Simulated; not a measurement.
# RbH3, PBE: a self-consistent calculation at fixed positions

Program: an electronic-structure code (development build), plane waves with its own PAW datasets. The cell is a known structure type with other elements put in, then strained and with its atoms displaced. It was generated, and needn't be a real material.

## Input

Lengths are in Å, energies in eV and positions fractional. Keys for the starting density, mixing and convergence are left out.

```yaml
crystal:
  lattice:
    - [4.232463, -0.013892, 0.005347]
    - [-0.013892, 4.309151, 0.143347]
    - [0.004408, 0.118165, 3.635608]
  atoms:
    - { symbol: Rb, position: [0.501737, 0.461293, 0.458661] }
    - { symbol: H, position: [0.008831, 0.986362, 0.981679] }
    - { symbol: H, position: [0.99941, 0.011192, 0.323657] }
    - { symbol: H, position: [0.021405, 0.019076, 0.67231] }
kpoints:
  mp_grid: { grid: [4, 4, 5], shift: [0.5, 0.5, 0.0] }
magnetization:
  spin_polarized: false
scf:
  occupations: { method: fermi_dirac }
  lower_state_search: "off"
hamiltonian:
  pseudopotentials: { kind: paw }
  xc: pbe
basis:
  ecutwfc: 420
```

## Result

- Free energy: -3313.9143 eV per cell, -828.4786 eV per atom (its zero depends on the PAW datasets)
- Energy extrapolated to zero smearing: -3313.8973 eV per cell
- Valence electrons: 12
- k-points at the start of the run: 40
- Spin: not polarised

Electrons near each atom are the smooth valence density's integral over a sphere (radii in Å: Rb 1.40, H 0.66). The spheres may overlap, only waves up to 11 Å⁻¹ are summed, and the values aren't ionic charges.

| Atom | Electrons |
|---|---|
| Rb 1 | 7.46 |
| H 2 | 0.61 |
| H 3 | 0.61 |
| H 4 | 0.63 |

Long-wave Fourier components of the smooth valence density, as its integral over the cell times exp(-iG·r), in electrons:

| h k l | d, Å | Re | Im |
|---|---|---|---|
| 0 1 0 | 4.302 | -3.13 | -1.51 |
| 1 0 0 | 4.232 | -3.23 | -0.10 |
| 0 0 1 | 3.630 | -4.90 | -1.26 |
| 1 -1 0 | 3.027 | 6.15 | -1.10 |
| 1 1 0 | 3.007 | 6.11 | 0.75 |
| 0 1 1 | 2.869 | 3.49 | 2.05 |
| 1 0 1 | 2.759 | 3.71 | 0.96 |
| 1 0 -1 | 2.751 | 3.50 | -1.03 |
| 0 1 -1 | 2.688 | 3.57 | 0.00 |
| 1 -1 -1 | 2.377 | -2.53 | 1.26 |
| 1 1 1 | 2.372 | -2.39 | -1.21 |
| 1 -1 1 | 2.276 | -2.53 | -0.05 |
| 1 1 -1 | 2.263 | -2.61 | 0.12 |
| 0 2 0 | 2.151 | 3.35 | 0.95 |

This state isn't known to be the ground state.
